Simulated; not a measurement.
# Mg2Br4, r2SCAN: a self-consistent calculation at fixed positions

Program: an electronic-structure code (development build), plane waves with its own PAW datasets. The cell is disordered. It was generated, and needn't be a real material.

## Input

Lengths are in Å, energies in eV and positions fractional. Keys for the starting density, mixing and convergence are left out.

```yaml
crystal:
  lattice:
    - [4.22076, 0.481363, -0.45295]
    - [-1.414367, 6.664456, -0.128929]
    - [0.718538, -0.058177, 5.964641]
  atoms:
    - { symbol: Mg, position: [0.875992, 0.673214, 0.377115] }
    - { symbol: Mg, position: [0.757328, 0.066579, 0.112571] }
    - { symbol: Br, position: [0.204784, 0.992624, 0.707429] }
    - { symbol: Br, position: [0.738002, 0.269845, 0.592822] }
    - { symbol: Br, position: [0.847776, 0.637278, 0.877676] }
    - { symbol: Br, position: [0.312454, 0.40531, 0.095723] }
kpoints:
  mp_grid: { grid: [4, 3, 3], shift: [0.0, 0.0, 0.0] }
magnetization:
  spin_polarized: false
scf:
  occupations: { method: fermi_dirac }
  lower_state_search: "off"
hamiltonian:
  pseudopotentials: { kind: paw }
  xc: r2scan
basis:
  ecutwfc: 500
```

## Result

- Free energy: -15026.3106 eV per cell, -2504.3851 eV per atom (its zero depends on the PAW datasets)
- Energy extrapolated to zero smearing: -15026.2480 eV per cell
- Valence electrons: 48
- k-points at the start of the run: 19
- Spin: not polarised

Electrons near each atom are the smooth valence density's integral over a sphere (radii in Å: Mg 1.40, Br 1.40). The spheres may overlap, only waves up to 11 Å⁻¹ are summed, and the values aren't ionic charges.

| Atom | Electrons |
|---|---|
| Mg 1 | 8.48 |
| Mg 2 | 8.46 |
| Br 3 | 6.05 |
| Br 4 | 6.04 |
| Br 5 | 6.05 |
| Br 6 | 6.07 |

Long-wave Fourier components of the smooth valence density, as its integral over the cell times exp(-iG·r), in electrons:

| h k l | d, Å | Re | Im |
|---|---|---|---|
| 0 1 0 | 6.775 | 0.38 | -0.24 |
| 0 0 1 | 5.999 | 2.87 | -2.31 |
| 0 1 -1 | 4.613 | 0.82 | -5.39 |
| 0 1 1 | 4.380 | 3.13 | -1.01 |
| 1 0 0 | 4.254 | 7.80 | 13.1 |
| 1 -1 0 | 3.762 | 0.96 | -6.48 |
| 1 0 1 | 3.481 | 2.73 | -1.74 |
| 1 1 0 | 3.461 | -3.27 | 8.52 |
| 1 0 -1 | 3.459 | -9.10 | 0.03 |
| 0 2 0 | 3.388 | 1.47 | -10.2 |
| 1 -1 1 | 3.239 | 7.99 | 8.80 |
| 1 -1 -1 | 3.138 | -4.18 | 12.2 |
| 1 1 -1 | 3.026 | -8.32 | 2.73 |
| 0 2 -1 | 3.018 | 13.0 | -0.49 |

This state isn't known to be the ground state.
